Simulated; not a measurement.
# RbF3V, r2SCANh: a self-consistent calculation at fixed positions

Program: an electronic-structure code (development build), plane waves with its own PAW datasets. The cell is strained, with displaced atoms. It was generated, and needn't be a real material.

## Input

Lengths are in Å, energies in eV and positions fractional. Keys for the starting density, mixing and convergence are left out.

```yaml
crystal:
  lattice:
    - [4.212657, -0.022444, 0.012659]
    - [-0.022444, 4.082986, -0.056954]
    - [0.012659, -0.056954, 4.146227]
  atoms:
    - { symbol: Rb, position: [0.946926, 0.990729, 0.005575], spin: 0.0 }
    - { symbol: F, position: [0.527586, 0.467929, 0.954848], spin: 0.0 }
    - { symbol: F, position: [0.956153, 0.482848, 0.542161], spin: 0.0 }
    - { symbol: F, position: [0.513589, 0.991479, 0.484931], spin: 0.0 }
    - { symbol: V, position: [0.501669, 0.459976, 0.509366], spin: 2.0 }
kpoints:
  mp_grid: { grid: [3, 3, 3], shift: [0, 0, 0] }
magnetization:
  spin_polarized: true
scf:
  occupations: { method: gaussian, width: 0.0192 }
hamiltonian:
  pseudopotentials: { kind: paw }
  xc: r2scanh
basis:
  ecutwfc: 500
```

## Result

The hybrid ran on the mesh above. Its free energy and density were then corrected to a 4×5×4 mesh, by adding the change that an r2SCAN run showed between the two meshes.

- Free energy: -8629.3444 eV per cell, -1725.8689 eV per atom (its zero depends on the PAW datasets)
- Valence electrons: 43
- k-points at the start of the run: 14
- Spin: collinear
- Total spin moment of the cell: about 3.0 μB

Electrons near each atom are the smooth valence density's integral over a sphere (radii in Å: Rb 1.40, F 0.96, V 1.40). The spheres may overlap, only waves up to 11 Å⁻¹ are summed, and the values aren't ionic charges. The spin moments are the program's own, from other spheres that don't overlap.

| Atom | Electrons | Spin moment, μB |
|---|---|---|
| Rb 1 | 7.51 | 0.00 |
| F 2 | 6.82 | 0.04 |
| F 3 | 6.79 | 0.03 |
| F 4 | 6.81 | 0.04 |
| V 5 | 12.72 | 2.05 |

Long-wave Fourier components of the smooth valence density, as its integral over the cell times exp(-iG·r), in electrons:

| h k l | d, Å | Re | Im |
|---|---|---|---|
| 1 0 0 | 4.212 | -10.9 | 5.37 |
| 0 0 1 | 4.145 | -10.5 | 3.20 |
| 0 1 0 | 4.082 | -9.99 | -3.72 |
| 1 0 1 | 2.963 | 6.77 | 0.00 |
| 0 1 -1 | 2.949 | 6.12 | 5.62 |
| 1 -1 0 | 2.947 | 6.20 | -3.23 |
| 1 0 -1 | 2.946 | 7.86 | 0.48 |
| 1 1 0 | 2.916 | 6.67 | 1.79 |
| 0 1 1 | 2.869 | 7.14 | -2.53 |
| 1 -1 1 | 2.430 | 10.5 | 1.88 |
| 1 1 -1 | 2.403 | 9.08 | 0.17 |
| 1 -1 -1 | 2.375 | 8.51 | 0.28 |
| 1 1 1 | 2.367 | 9.67 | 2.02 |
| 2 0 0 | 2.106 | 19.7 | 1.28 |

This state isn't known to be the ground state. A hybrid can settle in a wrong state on a partly filled d or f shell, so these values are doubtful.
